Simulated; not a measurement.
# V2O4, PBE: a self-consistent calculation at fixed positions

Program: an electronic-structure code (development build), plane waves with its own PAW datasets. The cell is a known structure type with other elements put in, at an estimated volume. It was generated, and needn't be a real material.

## Input

Lengths are in Å, energies in eV and positions fractional. Keys for the starting density, mixing and convergence are left out.

```yaml
crystal:
  lattice:
    - [4.69247451, 0.0, 0.0]
    - [0.0, 4.69247451, 0.0]
    - [0.0, 0.0, 3.08460598]
  atoms:
    - { symbol: V, position: [0.0, 0.0, 0.0], spin: 2.0 }
    - { symbol: V, position: [0.5, 0.5, 0.5], spin: 2.0 }
    - { symbol: O, position: [0.304, 0.304, 0.0] }
    - { symbol: O, position: [0.696, 0.696, 0.0] }
    - { symbol: O, position: [0.804, 0.196, 0.5] }
    - { symbol: O, position: [0.196, 0.804, 0.5] }
kpoints:
  mp_grid: { grid: [4, 4, 6], shift: [0.5, 0.5, 0.0] }
magnetization:
  spin_polarized: true
scf:
  occupations: { method: fermi_dirac, width: 0.0523 }
hamiltonian:
  pseudopotentials: { kind: paw }
  xc: pbe
basis:
  ecutwfc: 420
```

## Result

- Free energy: -8097.9494 eV per cell, -1349.6582 eV per atom (its zero depends on the PAW datasets)
- Energy extrapolated to zero smearing: -8097.9211 eV per cell
- Valence electrons: 50
- k-points at the start of the run: 12
- Spin: collinear
- Total spin moment of the cell: about 2.0 μB

Electrons near each atom are the smooth valence density's integral over a sphere (radii in Å: V 1.40, O 0.95). The spheres may overlap, only waves up to 11 Å⁻¹ are summed, and the values aren't ionic charges. The spin moments are the program's own, from other spheres that don't overlap.

| Atom | Electrons | Spin moment, μB |
|---|---|---|
| V 1 | 12.57 | 0.94 |
| V 2 | 12.57 | 0.94 |
| O 3 | 5.64 | -0.09 |
| O 4 | 5.64 | -0.09 |
| O 5 | 5.64 | -0.09 |
| O 6 | 5.64 | -0.09 |

Long-wave Fourier components of the smooth valence density, as its integral over the cell times exp(-iG·r), in electrons:

| h k l | d, Å | Re | Im |
|---|---|---|---|
| 1 1 0 | 3.318 | 19.4 | 0.00 |
| 1 -1 0 | 3.318 | 19.4 | 0.00 |
| 0 1 1 | 2.578 | 9.22 | 0.00 |
| 0 1 -1 | 2.578 | 9.22 | 0.00 |
| 1 0 1 | 2.578 | 9.22 | 0.00 |
| 1 0 -1 | 2.578 | 9.22 | 0.00 |
| 0 2 0 | 2.346 | 2.12 | 0.00 |
| 2 0 0 | 2.346 | 2.12 | 0.00 |
| 1 1 1 | 2.259 | -12.4 | 0.00 |
| 1 1 -1 | 2.259 | -12.4 | 0.00 |
| 1 -1 1 | 2.259 | 12.4 | 0.00 |
| 1 -1 -1 | 2.259 | 12.4 | 0.00 |
| 1 2 0 | 2.099 | 7.60 | 0.00 |
| 1 -2 0 | 2.099 | -7.60 | 0.00 |

This state isn't known to be the ground state.
